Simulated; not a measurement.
# ZrGaNi2, PBE: a self-consistent calculation at fixed positions

Program: an electronic-structure code (development build), plane waves with its own PAW datasets. The cell is strained, with displaced atoms. It was generated, and needn't be a real material.

## Input

Lengths are in Å, energies in eV and positions fractional. Keys for the starting density, mixing and convergence are left out.

```yaml
crystal:
  lattice:
    - [-0.011758, 2.96524, 3.000407]
    - [3.109531, -0.104115, 3.092763]
    - [3.158425, 3.10649, -0.153008]
  atoms:
    - { symbol: Zr, position: [0.512904, 0.513908, 0.495575] }
    - { symbol: Ga, position: [0.02467, 0.964476, 0.020404] }
    - { symbol: Ni, position: [0.234873, 0.239892, 0.283137], spin: 2, spin_axis: [-0.91354, -0.36335, -0.18281] }
    - { symbol: Ni, position: [0.719072, 0.775348, 0.755655], spin: 2, spin_axis: [-0.97152, 0.23688, 0.00544] }
kpoints:
  mp_grid: { grid: [5, 5, 5], shift: [0.5, 0.0, 0.5] }
magnetization:
  noncollinear: true
  spin_orbit: false
scf:
  occupations: { method: fermi_dirac }
hamiltonian:
  pseudopotentials: { kind: paw }
  xc: pbe
basis:
  ecutwfc: 420
```

## Result

- Free energy: -19648.2148 eV per cell, -4912.0537 eV per atom (its zero depends on the PAW datasets)
- Energy extrapolated to zero smearing: -19648.1694 eV per cell
- Valence electrons: 61
- k-points at the start of the run: 63
- Spin: spinor wavefunctions, with every site's spin moment under 0.01 μB

Electrons near each atom are the smooth valence density's integral over a sphere (radii in Å: Zr 1.40, Ga 1.40, Ni 1.38). The spheres may overlap, only waves up to 11 Å⁻¹ are summed, and the values aren't ionic charges.

| Atom | Electrons |
|---|---|
| Zr 1 | 10.14 |
| Ga 2 | 12.16 |
| Ni 3 | 17.70 |
| Ni 4 | 17.72 |

Long-wave Fourier components of the smooth valence density, as the integral over the cell of the density times exp(-iG·r), in electrons:

| h k l | d, Å | Re | Im |
|---|---|---|---|
| 0 0 1 | 3.731 | 0.10 | -1.20 |
| 0 1 0 | 3.654 | 5.87 | 2.70 |
| 1 0 0 | 3.510 | 1.34 | -1.16 |
| 1 1 1 | 3.493 | 3.66 | 0.37 |
| 0 1 1 | 3.139 | -12.0 | 5.24 |
| 1 1 0 | 3.115 | -12.3 | -3.12 |
| 1 0 1 | 3.081 | -12.4 | -3.55 |
| 0 1 -1 | 2.282 | 33.8 | 3.85 |
| 1 0 -1 | 2.232 | 33.3 | 5.40 |
| 1 1 2 | 2.211 | 33.3 | -5.11 |
| 1 2 1 | 2.191 | 33.2 | -1.26 |
| 1 -1 0 | 2.187 | 32.3 | 1.55 |
| 2 1 1 | 2.109 | 32.0 | 0.32 |
| 1 1 -1 | 1.932 | 6.62 | 2.54 |

This state isn't known to be the ground state.
